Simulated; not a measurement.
# O6K4C2, r2SCAN: a self-consistent calculation at fixed positions

Program: an electronic-structure code (development build), plane waves with its own PAW datasets. The cell matches entry 2107219 of the Crystallography Open Database, at 0.995 times its volume per atom.

## Input

Lengths are in Å, energies in eV and positions fractional. Keys for the starting density, mixing and convergence are left out.

```yaml
crystal:
  lattice:
    - [2.83308756, 4.95228697, 0.0]
    - [2.83308756, -4.95228697, 0.0]
    - [0.82966782, 0.0, -6.95779346]
  atoms:
    - { symbol: O, position: [0.202, 0.798, 0.25] }
    - { symbol: O, position: [0.798, 0.202, 0.75] }
    - { symbol: K, position: [0.332, 0.668, 0.75] }
    - { symbol: K, position: [0.668, 0.332, 0.25] }
    - { symbol: O, position: [0.573, 0.783, 0.293] }
    - { symbol: O, position: [0.217, 0.427, 0.207] }
    - { symbol: O, position: [0.427, 0.217, 0.707] }
    - { symbol: O, position: [0.783, 0.573, 0.793] }
    - { symbol: K, position: [0.0, 0.0, 0.5] }
    - { symbol: K, position: [0.0, 0.0, 0.0] }
    - { symbol: C, position: [0.333, 0.667, 0.25] }
    - { symbol: C, position: [0.667, 0.333, 0.75] }
kpoints:
  mp_grid: { grid: [4, 4, 3], shift: [0.0, 0.0, 0.0] }
magnetization:
  spin_polarized: false
scf:
  occupations: { method: fermi_dirac, width: 0.0138 }
  lower_state_search: "off"
hamiltonian:
  pseudopotentials: { kind: paw }
  xc: r2scan
basis:
  ecutwfc: 500
```

## Result

- Free energy: -10091.7882 eV per cell, -840.9824 eV per atom (its zero depends on the PAW datasets)
- Energy extrapolated to zero smearing: -10091.7882 eV per cell
- Valence electrons: 80
- k-points at the start of the run: 17
- Spin: not polarised

Electrons near each atom are the smooth valence density's integral over a sphere (radii in Å: O 0.95, K 1.40, C 1.06). The spheres may overlap, only waves up to 11 Å⁻¹ are summed, and the values aren't ionic charges.

| Atom | Electrons |
|---|---|
| O 1 | 5.97 |
| O 2 | 5.97 |
| K 3 | 7.83 |
| K 4 | 7.83 |
| O 5 | 6.04 |
| O 6 | 6.04 |
| O 7 | 6.04 |
| O 8 | 6.04 |
| K 9 | 7.87 |
| K 10 | 7.87 |
| C 11 | 6.26 |
| C 12 | 6.26 |

Long-wave Fourier components of the smooth valence density, as its integral over the cell times exp(-iG·r), in electrons:

| h k l | d, Å | Re | Im |
|---|---|---|---|
| 1 -1 0 | 4.952 | 0.26 | 0.00 |
| 0 1 0 | 4.892 | -0.16 | 0.00 |
| 1 0 0 | 4.892 | -0.16 | 0.00 |
| 0 1 1 | 4.211 | 5.89 | 0.00 |
| 1 0 1 | 4.211 | -5.89 | 0.00 |
| 1 -1 1 | 4.035 | 7.29 | 0.00 |
| 1 -1 -1 | 4.035 | -7.29 | 0.00 |
| 0 1 -1 | 3.821 | -12.0 | 0.00 |
| 1 0 -1 | 3.821 | 12.0 | 0.00 |
| 0 0 2 | 3.479 | -31.7 | 0.00 |
| 0 1 2 | 2.984 | 13.0 | 0.00 |
| 1 0 2 | 2.984 | 13.0 | 0.00 |
| 1 -2 0 | 2.848 | 18.8 | 0.00 |
| 2 -1 0 | 2.848 | 18.8 | 0.00 |

This state isn't known to be the ground state.
